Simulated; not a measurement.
# SnTe4Be2Zn, r2SCAN: a self-consistent calculation at fixed positions

Program: an electronic-structure code (development build), plane waves with its own PAW datasets. The cell is a known structure type with other elements put in, at an estimated volume. It was generated, and needn't be a real material.

## Input

Lengths are in Å, energies in eV and positions fractional. Keys for the starting density, mixing and convergence are left out.

```yaml
crystal:
  lattice:
    - [0.0, 5.859496, 0.0]
    - [5.859496, 0.0, 0.0]
    - [2.929748, 2.929748, -5.839615]
  atoms:
    - { symbol: Sn, position: [0.5, 0.5, 0.0] }
    - { symbol: Te, position: [0.6301, 0.6301, 0.2572] }
    - { symbol: Te, position: [0.3699, 0.8873, 0.7428] }
    - { symbol: Te, position: [0.1127, 0.1127, 0.2572] }
    - { symbol: Te, position: [0.8873, 0.3699, 0.7428] }
    - { symbol: Be, position: [0.75, 0.25, 0.5] }
    - { symbol: Be, position: [0.25, 0.75, 0.5] }
    - { symbol: Zn, position: [0.0, 0.0, 0.0] }
kpoints:
  mp_grid: { grid: [4, 4, 3], shift: [0.5, 0.5, 0.5] }
magnetization:
  spin_polarized: false
scf:
  occupations: { method: methfessel_paxton, width: 0.0184 }
  lower_state_search: "off"
hamiltonian:
  pseudopotentials: { kind: paw }
  xc: r2scan
basis:
  ecutwfc: 500
```

## Result

- Free energy: -37529.4000 eV per cell, -4691.1750 eV per atom (its zero depends on the PAW datasets)
- Energy extrapolated to zero smearing: -37529.3999 eV per cell
- Valence electrons: 94
- k-points at the start of the run: 16
- Spin: not polarised

Electrons near each atom are the smooth valence density's integral over a sphere (radii in Å: Sn 1.40, Te 1.40, Be 1.31, Zn 1.40). The spheres may overlap, only waves up to 11 Å⁻¹ are summed, and the values aren't ionic charges.

| Atom | Electrons |
|---|---|
| Sn 1 | 12.61 |
| Te 2 | 14.34 |
| Te 3 | 14.34 |
| Te 4 | 14.34 |
| Te 5 | 14.34 |
| Be 6 | 1.68 |
| Be 7 | 1.68 |
| Zn 8 | 11.60 |

Long-wave Fourier components of the smooth valence density, as its integral over the cell times exp(-iG·r), in electrons:

| h k l | d, Å | Re | Im |
|---|---|---|---|
| 0 0 1 | 5.840 | 17.2 | -0.01 |
| 0 1 0 | 5.237 | 1.12 | 0.00 |
| 1 0 0 | 5.237 | 1.12 | 0.00 |
| 0 1 1 | 5.237 | 1.12 | 0.00 |
| 1 0 1 | 5.237 | 1.12 | 0.00 |
| 1 1 1 | 4.143 | 18.2 | 0.00 |
| 1 -1 0 | 4.143 | 18.2 | 0.00 |
| 1 1 0 | 3.379 | 19.3 | -41.3 |
| 1 1 2 | 3.379 | 19.3 | 41.3 |
| 1 -1 1 | 3.379 | 19.3 | -41.3 |
| 1 -1 -1 | 3.379 | 19.3 | 41.3 |
| 0 1 2 | 3.243 | -1.58 | 0.00 |
| 0 1 -1 | 3.243 | -1.58 | -0.01 |
| 1 0 2 | 3.243 | -1.58 | 0.00 |

This state isn't known to be the ground state.
